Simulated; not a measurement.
# Ca2Ti2N2, a composed functional: a self-consistent calculation at fixed positions

Program: an electronic-structure code (development build), plane waves with its own PAW datasets. The cell is a known structure type with other elements put in, at an estimated volume. It was generated, and needn't be a real material.

## Input

Lengths are in Å, energies in eV and positions fractional. Keys for the starting density, mixing and convergence are left out.

```yaml
crystal:
  lattice:
    - [3.72228872, 0.0, 0.0]
    - [0.0, 3.72228872, 0.0]
    - [0.0, 0.0, 7.28636785]
  atoms:
    - { symbol: Ca, position: [0.0, 0.0, 0.25], spin: 0.0 }
    - { symbol: Ca, position: [0.0, 0.0, 0.75], spin: 0.0 }
    - { symbol: Ti, position: [0.5, 0.5, 0.0], spin: 1.0 }
    - { symbol: Ti, position: [0.5, 0.5, 0.5], spin: -1.0 }
    - { symbol: "N", position: [0.0, 0.5, 0.0], spin: 0.0 }
    - { symbol: "N", position: [0.5, 0.0, 0.5], spin: 0.0 }
kpoints:
  mp_grid: { grid: [5, 5, 3], shift: [0, 0, 0] }
magnetization:
  spin_polarized: true
scf:
  occupations: { method: methfessel_paxton, width: 0.2451 }
hamiltonian:
  pseudopotentials: { kind: paw }
  xc:
    exchange: pbe
    correlation: pbe
    exx: [{ coeff: 0.342, omega: 0.649 }, { coeff: 0.081 }]
basis:
  ecutwfc: 420
```

## Result

- Free energy: -9405.2612 eV per cell, -1567.5435 eV per atom (its zero depends on the PAW datasets)
- Energy extrapolated to zero smearing: -9405.2648 eV per cell
- Valence electrons: 54
- k-points at the start of the run: 18
- Spin: collinear
- Total spin moment of the cell: about 0.0 μB

Electrons near each atom are the smooth valence density's integral over a sphere (radii in Å: Ca 1.40, Ti 1.40, N 1.02). The spheres may overlap, only waves up to 11 Å⁻¹ are summed, and the values aren't ionic charges. The spin moments are the program's own, from other spheres that don't overlap.

| Atom | Electrons | Spin moment, μB |
|---|---|---|
| Ca 1 | 8.55 | 0.00 |
| Ca 2 | 8.55 | 0.00 |
| Ti 3 | 11.57 | 0.54 |
| Ti 4 | 11.57 | -0.54 |
| N 5 | 5.06 | -0.05 |
| N 6 | 5.06 | 0.05 |

Long-wave Fourier components of the smooth valence density, as its integral over the cell times exp(-iG·r), in electrons:

| h k l | d, Å | Re | Im |
|---|---|---|---|
| 0 1 0 | 3.722 | -3.68 | 0.00 |
| 1 0 0 | 3.722 | -3.68 | 0.00 |
| 0 0 2 | 3.643 | 11.6 | 0.00 |
| 0 1 1 | 3.315 | -7.58 | 0.00 |
| 0 1 -1 | 3.315 | -7.58 | 0.00 |
| 1 0 1 | 3.315 | 7.58 | 0.00 |
| 1 0 -1 | 3.315 | 7.58 | 0.00 |
| 1 1 0 | 2.632 | 16.8 | 0.00 |
| 1 -1 0 | 2.632 | 16.8 | 0.00 |
| 0 1 2 | 2.604 | -22.7 | 0.00 |
| 0 1 -2 | 2.604 | -22.7 | 0.00 |
| 1 0 2 | 2.604 | -22.7 | 0.00 |
| 1 0 -2 | 2.604 | -22.7 | 0.00 |
| 1 1 2 | 2.134 | -2.08 | 0.00 |

This state isn't known to be the ground state.
